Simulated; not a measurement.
# BiCrF3, r2SCAN: a self-consistent calculation at fixed positions

Program: an electronic-structure code (development build), plane waves with its own PAW datasets. The cell is a known structure type with other elements put in, at an estimated volume. It was generated, and needn't be a real material.

## Input

Lengths are in Å, energies in eV and positions fractional. Keys for the starting density, mixing and convergence are left out.

```yaml
crystal:
  lattice:
    - [3.82819169, 0.0, 0.0]
    - [0.0, 3.82819169, 0.0]
    - [0.0, 0.0, 3.82819169]
  atoms:
    - { symbol: Bi, position: [0.5, 0.5, 0.5] }
    - { symbol: Cr, position: [0.0, 0.0, 0.0] }
    - { symbol: F, position: [0.5, 0.0, 0.0] }
    - { symbol: F, position: [0.0, 0.5, 0.0] }
    - { symbol: F, position: [0.0, 0.0, 0.5] }
kpoints:
  mp_grid: { grid: [5, 5, 5], shift: [0.0, 0.0, 0.0] }
magnetization:
  spin_polarized: false
scf:
  occupations: { method: fermi_dirac }
  lower_state_search: "off"
hamiltonian:
  pseudopotentials: { kind: paw }
  xc: r2scan
basis:
  ecutwfc: 500
```

## Result

- Free energy: -18219.4199 eV per cell, -3643.8840 eV per atom (its zero depends on the PAW datasets)
- Energy extrapolated to zero smearing: -18219.3355 eV per cell
- Valence electrons: 50
- k-points at the start of the run: 10
- Spin: not polarised

Electrons near each atom are the smooth valence density's integral over a sphere (radii in Å: Bi 1.40, Cr 1.40, F 0.96). The spheres may overlap, only waves up to 11 Å⁻¹ are summed, and the values aren't ionic charges.

| Atom | Electrons |
|---|---|
| Bi 1 | 12.75 |
| Cr 2 | 14.60 |
| F 3 | 6.84 |
| F 4 | 6.84 |
| F 5 | 6.84 |

Long-wave Fourier components of the smooth valence density, as its integral over the cell times exp(-iG·r), in electrons:

| h k l | d, Å | Re | Im |
|---|---|---|---|
| 0 0 1 | 3.828 | 6.92 | 0.00 |
| 0 1 0 | 3.828 | 6.92 | 0.00 |
| 1 0 0 | 3.828 | 6.92 | 0.00 |
| 0 1 1 | 2.707 | 10.6 | 0.00 |
| 0 1 -1 | 2.707 | 10.6 | 0.00 |
| 1 0 1 | 2.707 | 10.6 | 0.00 |
| 1 0 -1 | 2.707 | 10.6 | 0.00 |
| 1 1 0 | 2.707 | 10.6 | 0.00 |
| 1 -1 0 | 2.707 | 10.6 | 0.00 |
| 1 1 1 | 2.210 | -11.1 | 0.00 |
| 1 1 -1 | 2.210 | -11.1 | 0.00 |
| 1 -1 1 | 2.210 | -11.1 | 0.00 |
| 1 -1 -1 | 2.210 | -11.1 | 0.00 |
| 0 0 2 | 1.914 | 21.8 | 0.00 |

This state isn't known to be the ground state.
